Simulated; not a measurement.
# Mn3VSe4, LDA +U: a self-consistent calculation at fixed positions

Program: an electronic-structure code (development build), plane waves with its own PAW datasets. The cell is a known structure type with other elements put in, then strained and with its atoms displaced. It was generated, and needn't be a real material.

## Input

Lengths are in Å, energies in eV and positions fractional. Keys for the starting density, mixing and convergence are left out.

```yaml
crystal:
  lattice:
    - [5.610279, -0.020532, -0.01074]
    - [-0.020532, 5.703647, 0.075542]
    - [-0.01074, 0.075542, 5.789895]
  atoms:
    - { symbol: Mn, position: [0.998624, 0.496376, 0.48644], spin: 4.5, spin_axis: [-0.00185, 0.01305, 0.99991] }
    - { symbol: Mn, position: [0.490648, 0.99764, 0.497204], spin: -4.5, spin_axis: [-0.00185, 0.01305, 0.99991] }
    - { symbol: Mn, position: [0.499259, 0.500882, 0.011692], spin: 4.5, spin_axis: [-0.00185, 0.01305, 0.99991] }
    - { symbol: V, position: [0.49341, 0.510021, 0.49102], spin: -2, spin_axis: [-0.00185, 0.01305, 0.99991] }
    - { symbol: Se, position: [0.265001, 0.250189, 0.239313] }
    - { symbol: Se, position: [0.251026, 0.739735, 0.736961] }
    - { symbol: Se, position: [0.750402, 0.725072, 0.254218] }
    - { symbol: Se, position: [0.752377, 0.257315, 0.731358] }
kpoints:
  mp_grid: { grid: [3, 3, 3], shift: [0.0, 0.5, 0.0] }
magnetization:
  noncollinear: true
  spin_orbit: false
scf:
  occupations: { method: gaussian, width: 0.0384 }
hamiltonian:
  pseudopotentials: { kind: paw }
  xc: lda
  hubbard:
    projectors: all-electron-ortho-atomic
    sites:
      - { species: Mn, l: d, u_eff: 6.78 }
      - { species: V, l: d, u_eff: 3.59 }
basis:
  ecutwfc: 420
```

## Result

- Free energy: -35909.3334 eV per cell, -4488.6667 eV per atom (its zero depends on the PAW datasets)
- Energy extrapolated to zero smearing: -35909.3334 eV per cell
- Valence electrons: 122
- k-points at the start of the run: 27
- Spin: spinor wavefunctions
- Total spin moment of the cell: about (0.0, 0.2, 12.0) μB

Electrons near each atom are the smooth valence density's integral over a sphere (radii in Å: Mn 1.40, V 1.40, Se 1.40). The spheres may overlap, only waves up to 11 Å⁻¹ are summed, and the values aren't ionic charges. The spin moments are the program's own, under a smooth weight round each atom that overlaps its neighbours', so an atom can show some of a neighbour's spin and they needn't add up to the total.

| Atom | Electrons | Spin moment (x, y, z), μB |
|---|---|---|
| Mn 1 | 14.37 | -0.01, 0.05, 4.11 |
| Mn 2 | 14.21 | -0.01, 0.06, 4.19 |
| Mn 3 | 14.30 | -0.01, 0.05, 4.14 |
| V 4 | 12.56 | 0.00, -0.02, -1.87 |
| Se 5 | 15.33 | 0.00, 0.00, 0.08 |
| Se 6 | 15.31 | 0.00, 0.00, 0.08 |
| Se 7 | 15.42 | 0.00, 0.00, 0.09 |
| Se 8 | 15.26 | 0.00, 0.00, 0.06 |

Eigenvalues of the Hubbard occupation matrices (spin and orbital together):

- Mn 1 3d: 0.03 0.06 0.07 0.09 0.12 0.99 0.99 0.99 0.99 1.00
- Mn 2 3d: 0.02 0.05 0.07 0.08 0.09 0.99 0.99 0.99 0.99 1.00
- Mn 3 3d: 0.03 0.06 0.07 0.08 0.12 0.99 0.99 0.99 0.99 1.00
- V 4 3d: 0.11 0.12 0.17 0.20 0.20 0.21 0.22 0.90 0.92 0.92

Long-wave Fourier components of the smooth valence density, as its integral over the cell times exp(-iG·r), in electrons:

| h k l | d, Å | Re | Im |
|---|---|---|---|
| 0 0 1 | 5.788 | -26.7 | -3.07 |
| 0 1 0 | 5.702 | -28.2 | 0.41 |
| 1 0 0 | 5.610 | -25.4 | -1.09 |
| 0 1 1 | 4.117 | -1.86 | 1.69 |
| 1 0 -1 | 4.036 | -2.09 | -2.62 |
| 1 0 1 | 4.021 | -1.83 | 1.23 |
| 1 -1 0 | 4.013 | -2.08 | -1.94 |
| 0 1 -1 | 4.010 | -1.55 | -4.03 |
| 1 1 0 | 3.985 | -1.68 | -2.21 |
| 1 -1 -1 | 3.331 | 29.8 | 46.0 |
| 1 1 1 | 3.307 | 20.0 | 47.4 |
| 1 -1 1 | 3.266 | 22.9 | -46.5 |
| 1 1 -1 | 3.258 | 21.3 | -44.0 |
| 0 0 2 | 2.894 | -3.99 | -3.57 |

This state isn't known to be the ground state.
